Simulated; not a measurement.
# Ni5Th, a composed functional: a self-consistent calculation at fixed positions

Program: an electronic-structure code (development build), plane waves with its own PAW datasets. The cell matches entry 2311003 of the Crystallography Open Database, at 1.036 times its volume per atom.

## Input

Lengths are in Å, energies in eV and positions fractional. Keys for the starting density, mixing and convergence are left out.

```yaml
crystal:
  lattice:
    - [5.02934949, 0.0, 0.0]
    - [-2.51467475, 4.35554822, 0.0]
    - [0.0, 0.0, 4.05788561]
  atoms:
    - { symbol: Ni, position: [0.3333, 0.6667, 0.0], spin: 2.0 }
    - { symbol: Ni, position: [0.6666, 0.3333, 0.0], spin: 2.0 }
    - { symbol: Th, position: [0.0, 0.0, 0.0], spin: 0.0 }
    - { symbol: Ni, position: [0.5, 0.0, 0.5], spin: 2.0 }
    - { symbol: Ni, position: [0.5, 0.5, 0.5], spin: 2.0 }
    - { symbol: Ni, position: [0.0, 0.5, 0.5], spin: 2.0 }
kpoints:
  mp_grid: { grid: [4, 4, 5], shift: [0, 0, 0] }
magnetization:
  spin_polarized: true
scf:
  occupations: { method: fermi_dirac }
hamiltonian:
  pseudopotentials: { kind: paw }
  xc:
    exchange: pbe
    correlation: pbe
    exx: { coeff: 0.221, omega: 0.166 }
basis:
  ecutwfc: 420
```

## Result

- Free energy: -42427.4374 eV per cell, -7071.2396 eV per atom (its zero depends on the PAW datasets)
- Energy extrapolated to zero smearing: -42427.4195 eV per cell
- Valence electrons: 102
- k-points at the start of the run: 21
- Spin: collinear
- Total spin moment of the cell: about 1.6 μB

Electrons near each atom are the smooth valence density's integral over a sphere (radii in Å: Ni 1.38, Th 1.40). The spheres may overlap, only waves up to 11 Å⁻¹ are summed, and the values aren't ionic charges. The spin moments are the program's own, from other spheres that don't overlap.

| Atom | Electrons | Spin moment, μB |
|---|---|---|
| Ni 1 | 17.89 | 0.03 |
| Ni 2 | 17.89 | 0.03 |
| Th 3 | 8.48 | -0.09 |
| Ni 4 | 17.82 | 0.69 |
| Ni 5 | 17.82 | 0.69 |
| Ni 6 | 17.82 | 0.69 |

Long-wave Fourier components of the smooth valence density, as its integral over the cell times exp(-iG·r), in electrons:

| h k l | d, Å | Re | Im |
|---|---|---|---|
| 0 1 0 | 4.356 | -24.7 | 0.00 |
| 1 -1 0 | 4.356 | -24.7 | 0.00 |
| 1 0 0 | 4.356 | -24.7 | 0.00 |
| 0 0 1 | 4.058 | -9.03 | 0.00 |
| 0 1 1 | 2.969 | 3.65 | 0.00 |
| 0 1 -1 | 2.969 | 3.65 | 0.00 |
| 1 0 1 | 2.969 | 3.64 | 0.00 |
| 1 0 -1 | 2.969 | 3.64 | 0.00 |
| 1 -1 1 | 2.969 | 3.64 | 0.00 |
| 1 -1 -1 | 2.969 | 3.64 | 0.00 |
| 1 -2 0 | 2.515 | 14.8 | 0.01 |
| 1 1 0 | 2.515 | 14.8 | 0.01 |
| 2 -1 0 | 2.515 | 14.8 | 0.02 |
| 0 2 0 | 2.178 | 23.8 | 0.00 |

This state isn't known to be the ground state.
